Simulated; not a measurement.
# CrCaF6, r2SCAN +U: a self-consistent calculation at fixed positions

Program: an electronic-structure code (development build), plane waves with its own PAW datasets. The cell matches entry 1525280 of the Crystallography Open Database, at 0.971 times its volume per atom.

## Input

Lengths are in Å, energies in eV and positions fractional. Keys for the starting density, mixing and convergence are left out.

```yaml
crystal:
  lattice:
    - [2.64202304, 1.5253722, 4.67173645]
    - [-2.64202304, 1.5253722, 4.67173645]
    - [0.0, -3.05074441, 4.67173645]
  atoms:
    - { symbol: Cr, position: [0.0, 0.0, 0.0] }
    - { symbol: Ca, position: [0.5, 0.5, 0.5] }
    - { symbol: F, position: [0.22, 0.63, 0.925] }
    - { symbol: F, position: [0.925, 0.22, 0.63] }
    - { symbol: F, position: [0.63, 0.925, 0.22] }
    - { symbol: F, position: [0.78, 0.37, 0.075] }
    - { symbol: F, position: [0.075, 0.78, 0.37] }
    - { symbol: F, position: [0.37, 0.075, 0.78] }
kpoints:
  mp_grid: { grid: [4, 4, 4], shift: [0.0, 0.0, 0.0] }
magnetization:
  spin_polarized: true
scf:
  occupations: { method: fermi_dirac }
hamiltonian:
  pseudopotentials: { kind: paw }
  xc: r2scan
  hubbard:
    projectors: all-electron-ortho-atomic
    sites: [{ species: Cr, l: d, u: 6.76, j: 0.79 }]
basis:
  ecutwfc: 500
```

## Result

- Free energy: -10067.7613 eV per cell, -1258.4702 eV per atom (its zero depends on the PAW datasets)
- Energy extrapolated to zero smearing: -10067.7613 eV per cell
- Valence electrons: 66
- k-points at the start of the run: 14
- Spin: collinear
- Total spin moment of the cell: about 2.0 μB

Electrons near each atom are the smooth valence density's integral over a sphere (radii in Å: Cr 1.40, Ca 1.40, F 0.96). The spheres may overlap, only waves up to 11 Å⁻¹ are summed, and the values aren't ionic charges. The spin moments are the program's own, from other spheres that don't overlap.

| Atom | Electrons | Spin moment, μB |
|---|---|---|
| Cr 1 | 14.33 | 1.73 |
| Ca 2 | 8.50 | 0.00 |
| F 3 | 6.74 | -0.01 |
| F 4 | 6.74 | -0.01 |
| F 5 | 6.74 | -0.01 |
| F 6 | 6.74 | -0.01 |
| F 7 | 6.74 | -0.01 |
| F 8 | 6.74 | -0.01 |

Eigenvalues of the Hubbard occupation matrices (spin up; spin down):

- Cr 1 3d: 0.24 0.33 0.33 0.97 0.97; 0.09 0.09 0.15 0.28 0.28

Long-wave Fourier components of the smooth valence density, as its integral over the cell times exp(-iG·r), in electrons:

| h k l | d, Å | Re | Im |
|---|---|---|---|
| 1 1 1 | 4.672 | 9.78 | 0.00 |
| 0 0 1 | 4.350 | 8.65 | 0.00 |
| 0 1 0 | 4.350 | 8.65 | 0.00 |
| 1 0 0 | 4.350 | 8.65 | 0.00 |
| 1 1 0 | 3.832 | 19.9 | 0.00 |
| 0 1 1 | 3.832 | 19.9 | 0.00 |
| 1 0 1 | 3.832 | 19.9 | 0.00 |
| 1 2 1 | 2.782 | 12.4 | 0.00 |
| 1 1 2 | 2.782 | 12.4 | 0.00 |
| 2 1 1 | 2.782 | 12.4 | 0.00 |
| 0 1 -1 | 2.642 | -1.01 | 0.00 |
| 1 0 -1 | 2.642 | -1.01 | 0.00 |
| 1 -1 0 | 2.642 | -1.01 | 0.00 |
| 2 2 1 | 2.390 | 0.14 | 0.00 |

This state isn't known to be the ground state.
